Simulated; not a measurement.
# NaBiCs2Cl6, PBE: a self-consistent calculation at fixed positions

Program: an electronic-structure code (development build), plane waves with its own PAW datasets. The cell is strained, with displaced atoms. It was generated, and needn't be a real material.

## Input

Lengths are in Å, energies in eV and positions fractional. Keys for the starting density, mixing and convergence are left out.

```yaml
crystal:
  lattice:
    - [-0.016629, 5.277629, 5.593016]
    - [5.436862, -0.03218, 5.608568]
    - [5.419397, 5.275716, -0.014715]
  atoms:
    - { symbol: Na, position: [0.997747, 0.996312, 0.001889] }
    - { symbol: Bi, position: [0.497428, 0.500903, 0.497045] }
    - { symbol: Cs, position: [0.246793, 0.242306, 0.249439] }
    - { symbol: Cs, position: [0.744627, 0.7558, 0.75091] }
    - { symbol: Cl, position: [0.751161, 0.244816, 0.26016] }
    - { symbol: Cl, position: [0.248398, 0.734821, 0.262835] }
    - { symbol: Cl, position: [0.244638, 0.74809, 0.755876] }
    - { symbol: Cl, position: [0.747788, 0.25118, 0.755011] }
    - { symbol: Cl, position: [0.249821, 0.246636, 0.747538] }
    - { symbol: Cl, position: [0.752183, 0.741053, 0.254037] }
kpoints:
  mp_grid: { grid: [3, 3, 3], shift: [0.5, 0.0, 0.0] }
magnetization:
  spin_polarized: false
scf:
  occupations: { method: fermi_dirac }
  lower_state_search: "off"
hamiltonian:
  pseudopotentials: { kind: paw }
  xc: pbe
basis:
  ecutwfc: 420
```

## Result

- Free energy: -31717.6033 eV per cell, -3171.7603 eV per atom (its zero depends on the PAW datasets)
- Energy extrapolated to zero smearing: -31717.6033 eV per cell
- Valence electrons: 84
- k-points at the start of the run: 14
- Spin: not polarised

Electrons near each atom are the smooth valence density's integral over a sphere (radii in Å: Na 1.40, Bi 1.40, Cs 1.40, Cl 1.28). The spheres may overlap, only waves up to 11 Å⁻¹ are summed, and the values aren't ionic charges.

| Atom | Electrons |
|---|---|
| Na 1 | 8.30 |
| Bi 2 | 12.57 |
| Cs 3 | 6.67 |
| Cs 4 | 6.67 |
| Cl 5 | 6.21 |
| Cl 6 | 6.24 |
| Cl 7 | 6.21 |
| Cl 8 | 6.23 |
| Cl 9 | 6.19 |
| Cl 10 | 6.20 |

Long-wave Fourier components of the smooth valence density, as the integral over the cell of the density times exp(-iG·r), in electrons:

| h k l | d, Å | Re | Im |
|---|---|---|---|
| 0 1 0 | 6.309 | -4.45 | 0.19 |
| 1 0 0 | 6.285 | -4.06 | -0.07 |
| 0 0 1 | 6.280 | -4.93 | -0.23 |
| 1 1 1 | 6.258 | -4.67 | -0.11 |
| 1 1 0 | 5.608 | 18.9 | 0.70 |
| 0 1 1 | 5.436 | 18.9 | 0.76 |
| 1 0 1 | 5.293 | 18.8 | 0.06 |
| 1 2 1 | 3.904 | 16.4 | 0.64 |
| 1 0 -1 | 3.903 | 16.5 | 0.47 |
| 0 1 -1 | 3.860 | 16.4 | -0.59 |
| 2 1 1 | 3.838 | 16.3 | 0.92 |
| 1 -1 0 | 3.804 | 16.2 | 0.29 |
| 1 1 2 | 3.780 | 16.2 | 2.16 |
| 1 2 0 | 3.361 | -2.94 | 0.29 |

This state isn't known to be the ground state.
